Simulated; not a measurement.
# Y2F2O2, r2SCAN: a self-consistent calculation at fixed positions

Program: an electronic-structure code (development build), plane waves with its own PAW datasets. The cell is strained, with displaced atoms. It was generated, and needn't be a real material.

## Input

Lengths are in Å, energies in eV and positions fractional. Keys for the starting density, mixing and convergence are left out.

```yaml
crystal:
  lattice:
    - [3.70753, -0.128037, 0.055811]
    - [-1.964649, 3.466548, -0.101194]
    - [-1.798173, 1.057857, 6.050302]
  atoms:
    - { symbol: "Y", position: [0.231066, 0.739219, 0.688799] }
    - { symbol: "Y", position: [0.812312, 0.312452, 0.291524] }
    - { symbol: F, position: [0.352785, 0.605488, 0.122134] }
    - { symbol: F, position: [0.576266, 0.36089, 0.866412] }
    - { symbol: O, position: [0.099915, 0.942642, 0.349364] }
    - { symbol: O, position: [0.91145, 0.159393, 0.626547] }
kpoints:
  mp_grid: { grid: [6, 5, 3], shift: [0.5, 0.5, 0.5] }
magnetization:
  spin_polarized: false
scf:
  occupations: { method: gaussian, width: 0.1332 }
  lower_state_search: "off"
hamiltonian:
  pseudopotentials: { kind: paw }
  xc: r2scan
basis:
  ecutwfc: 500
```

## Result

- Free energy: -10488.5478 eV per cell, -1748.0913 eV per atom (its zero depends on the PAW datasets)
- Energy extrapolated to zero smearing: -10488.5478 eV per cell
- Valence electrons: 48
- k-points at the start of the run: 45
- Spin: not polarised

Electrons near each atom are the smooth valence density's integral over a sphere (radii in Å: Y 1.40, F 0.96, O 0.95). The spheres may overlap, only waves up to 11 Å⁻¹ are summed, and the values aren't ionic charges.

| Atom | Electrons |
|---|---|
| Y 1 | 9.13 |
| Y 2 | 9.23 |
| F 3 | 6.79 |
| F 4 | 6.76 |
| O 5 | 5.84 |
| O 6 | 5.87 |

Long-wave Fourier components of the smooth valence density, as the integral over the cell of the density times exp(-iG·r), in electrons:

| h k l | d, Å | Re | Im |
|---|---|---|---|
| 0 0 1 | 6.096 | -3.62 | -0.59 |
| 0 1 0 | 3.363 | -3.70 | -2.93 |
| 1 -1 -1 | 3.262 | 1.18 | 0.40 |
| 1 -1 0 | 3.188 | -7.49 | 0.59 |
| 0 1 1 | 3.138 | -9.59 | 1.02 |
| 1 0 0 | 3.118 | 2.28 | -2.56 |
| 0 0 2 | 3.048 | -10.5 | -1.32 |
| 1 0 -1 | 2.985 | -12.0 | 2.04 |
| 0 1 -1 | 2.783 | -9.25 | 0.46 |
| 1 -1 -2 | 2.641 | -11.2 | -2.32 |
| 1 0 1 | 2.606 | -10.4 | -3.50 |
| 1 -1 1 | 2.527 | 3.74 | -1.15 |
| 0 1 2 | 2.436 | 7.38 | 1.97 |
| 1 0 -2 | 2.388 | 4.15 | 1.18 |

This state isn't known to be the ground state.
